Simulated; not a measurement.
# CuBC4N5BiCa3, PBE: a self-consistent calculation at fixed positions

Program: an electronic-structure code (development build), plane waves with its own PAW datasets. The cell is a stack of two films. It was generated, and needn't be a real material.

## Input

Lengths are in Å, energies in eV and positions fractional. Keys for the starting density, mixing and convergence are left out.

```yaml
crystal:
  lattice:
    - [5.410556, 0.010156, 0.036235]
    - [0.010156, 5.18094, 0.062169]
    - [0.077268, 0.13257, 10.903414]
  atoms:
    - { symbol: Cu, position: [0.303473, 0.31497, 0.319146] }
    - { symbol: B, position: [0.802527, 0.807251, 0.046565] }
    - { symbol: C, position: [0.972758, 0.64626, 0.139504] }
    - { symbol: C, position: [0.632493, 0.979887, 0.137857] }
    - { symbol: C, position: [0.969966, 0.984245, 0.501967] }
    - { symbol: C, position: [0.635334, 0.644604, 0.499764] }
    - { symbol: "N", position: [0.092518, 0.524749, 0.201384] }
    - { symbol: "N", position: [0.511763, 0.101291, 0.206006] }
    - { symbol: "N", position: [0.090949, 0.109168, 0.434378] }
    - { symbol: "N", position: [0.513334, 0.52035, 0.436864] }
    - { symbol: "N", position: [0.654414, 0.621715, 0.654032] }
    - { symbol: Bi, position: [0.152508, 0.119142, 0.851986] }
    - { symbol: Ca, position: [0.153766, 0.619086, 0.65896] }
    - { symbol: Ca, position: [0.661358, 0.121632, 0.656744] }
    - { symbol: Ca, position: [0.653069, 0.614135, 0.857022] }
kpoints:
  mp_grid: { grid: [4, 4, 2], shift: [0.0, 0.0, 0.0] }
magnetization:
  spin_polarized: false
scf:
  occupations: { method: fermi_dirac }
  lower_state_search: "off"
hamiltonian:
  pseudopotentials: { kind: paw }
  xc: pbe
basis:
  ecutwfc: 420
```

## Result

- Free energy: -27549.2952 eV per cell, -1836.6197 eV per atom (its zero depends on the PAW datasets)
- Energy extrapolated to zero smearing: -27549.2690 eV per cell
- Valence electrons: 108
- k-points at the start of the run: 20
- Spin: not polarised

Electrons near each atom are the smooth valence density's integral over a sphere (radii in Å: Cu 1.40, B 1.15, C 1.06, N 1.02, Bi 1.40, Ca 1.40). The spheres may overlap, only waves up to 11 Å⁻¹ are summed, and the values aren't ionic charges.

| Atom | Electrons |
|---|---|
| Cu 1 | 18.78 |
| B 2 | 3.03 |
| C 3 | 4.88 |
| C 4 | 4.64 |
| C 5 | 4.59 |
| C 6 | 4.61 |
| N 7 | 5.41 |
| N 8 | 5.28 |
| N 9 | 5.31 |
| N 10 | 5.33 |
| N 11 | 4.74 |
| Bi 12 | 12.87 |
| Ca 13 | 8.38 |
| Ca 14 | 8.45 |
| Ca 15 | 8.56 |

Long-wave Fourier components of the smooth valence density, as its integral over the cell times exp(-iG·r), in electrons:

| h k l | d, Å | Re | Im |
|---|---|---|---|
| 0 0 1 | 10.900 | -12.6 | 1.79 |
| 0 0 2 | 5.450 | -18.5 | 7.50 |
| 1 0 0 | 5.410 | -3.88 | -11.5 |
| 0 1 0 | 5.180 | -5.58 | -11.7 |
| 1 0 1 | 4.873 | -9.26 | 9.97 |
| 1 0 -1 | 4.820 | 20.5 | -0.53 |
| 0 1 1 | 4.723 | -7.23 | 11.5 |
| 0 1 -1 | 4.635 | 20.8 | 0.22 |
| 1 0 2 | 3.866 | 25.7 | 11.9 |
| 1 0 -2 | 3.813 | -16.3 | 15.5 |
| 0 1 2 | 3.801 | 25.4 | 11.4 |
| 1 1 0 | 3.748 | -16.2 | 6.98 |
| 1 -1 0 | 3.735 | 28.3 | 0.19 |
| 0 1 -2 | 3.710 | -13.9 | 14.4 |

This state isn't known to be the ground state.
